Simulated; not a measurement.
# Zr4S4CaAl2Si2, PBE: a self-consistent calculation at fixed positions

Program: an electronic-structure code (development build), plane waves with its own PAW datasets. The cell is a stack of two films. It was generated, and needn't be a real material.

## Input

Lengths are in Å, energies in eV and positions fractional. Keys for the starting density, mixing and convergence are left out.

```yaml
crystal:
  lattice:
    - [3.848075, 0.017802, -0.076189]
    - [0.033345, 7.300857, 0.130674]
    - [-0.210895, 0.193114, 10.856728]
  atoms:
    - { symbol: Zr, position: [0.245199, 0.345723, 0.190259] }
    - { symbol: Zr, position: [0.248447, 0.096083, 0.455434] }
    - { symbol: Zr, position: [0.72693, 0.926629, 0.223283] }
    - { symbol: Zr, position: [0.751737, 0.685129, 0.498414] }
    - { symbol: S, position: [0.235637, 0.958344, 0.050824] }
    - { symbol: S, position: [0.238958, 0.714612, 0.321001] }
    - { symbol: S, position: [0.728712, 0.55531, 0.086449] }
    - { symbol: S, position: [0.734365, 0.310565, 0.35495] }
    - { symbol: Ca, position: [0.743527, 0.256024, 0.767125] }
    - { symbol: Al, position: [0.258676, 0.873606, 0.642501] }
    - { symbol: Al, position: [0.268026, 0.627976, 0.885082] }
    - { symbol: Si, position: [0.229818, 0.519112, 0.652001] }
    - { symbol: Si, position: [0.239495, 0.977211, 0.887153] }
kpoints:
  mp_grid: { grid: [5, 3, 2], shift: [0.5, 0.0, 0.0] }
magnetization:
  spin_polarized: false
scf:
  occupations: { method: fermi_dirac }
  lower_state_search: "off"
hamiltonian:
  pseudopotentials: { kind: paw }
  xc: pbe
basis:
  ecutwfc: 420
```

## Result

- Free energy: -24511.7802 eV per cell, -1885.5216 eV per atom (its zero depends on the PAW datasets)
- Energy extrapolated to zero smearing: -24511.6161 eV per cell
- Valence electrons: 96
- k-points at the start of the run: 16
- Spin: not polarised

Electrons near each atom are the smooth valence density's integral over a sphere (radii in Å: Zr 1.40, S 1.32, Ca 1.40, Al 1.40, Si 1.40). The spheres may overlap, only waves up to 11 Å⁻¹ are summed, and the values aren't ionic charges.

| Atom | Electrons |
|---|---|
| Zr 1 | 9.89 |
| Zr 2 | 9.94 |
| Zr 3 | 9.91 |
| Zr 4 | 9.96 |
| S 5 | 5.78 |
| S 6 | 5.39 |
| S 7 | 5.27 |
| S 8 | 5.41 |
| Ca 9 | 8.42 |
| Al 10 | 2.14 |
| Al 11 | 1.79 |
| Si 12 | 3.28 |
| Si 13 | 4.03 |

Long-wave Fourier components of the smooth valence density, as its integral over the cell times exp(-iG·r), in electrons:

| h k l | d, Å | Re | Im |
|---|---|---|---|
| 0 0 1 | 10.845 | -9.82 | -20.4 |
| 0 1 0 | 7.297 | 4.66 | -1.45 |
| 0 1 1 | 6.158 | 2.52 | -6.19 |
| 0 1 -1 | 5.956 | -3.28 | -0.16 |
| 0 0 2 | 5.423 | -5.07 | -1.37 |
| 0 1 2 | 4.429 | 5.30 | 18.0 |
| 0 1 -2 | 4.279 | -0.51 | 6.33 |
| 1 0 0 | 3.846 | -1.06 | 0.79 |
| 1 0 -1 | 3.671 | 3.45 | -3.25 |
| 0 2 0 | 3.648 | -3.60 | 1.49 |
| 0 0 3 | 3.615 | -14.4 | -6.00 |
| 1 0 1 | 3.580 | -4.25 | -1.32 |
| 0 2 1 | 3.496 | 18.1 | 8.77 |
| 0 2 -1 | 3.421 | 0.29 | 16.7 |

This state isn't known to be the ground state.
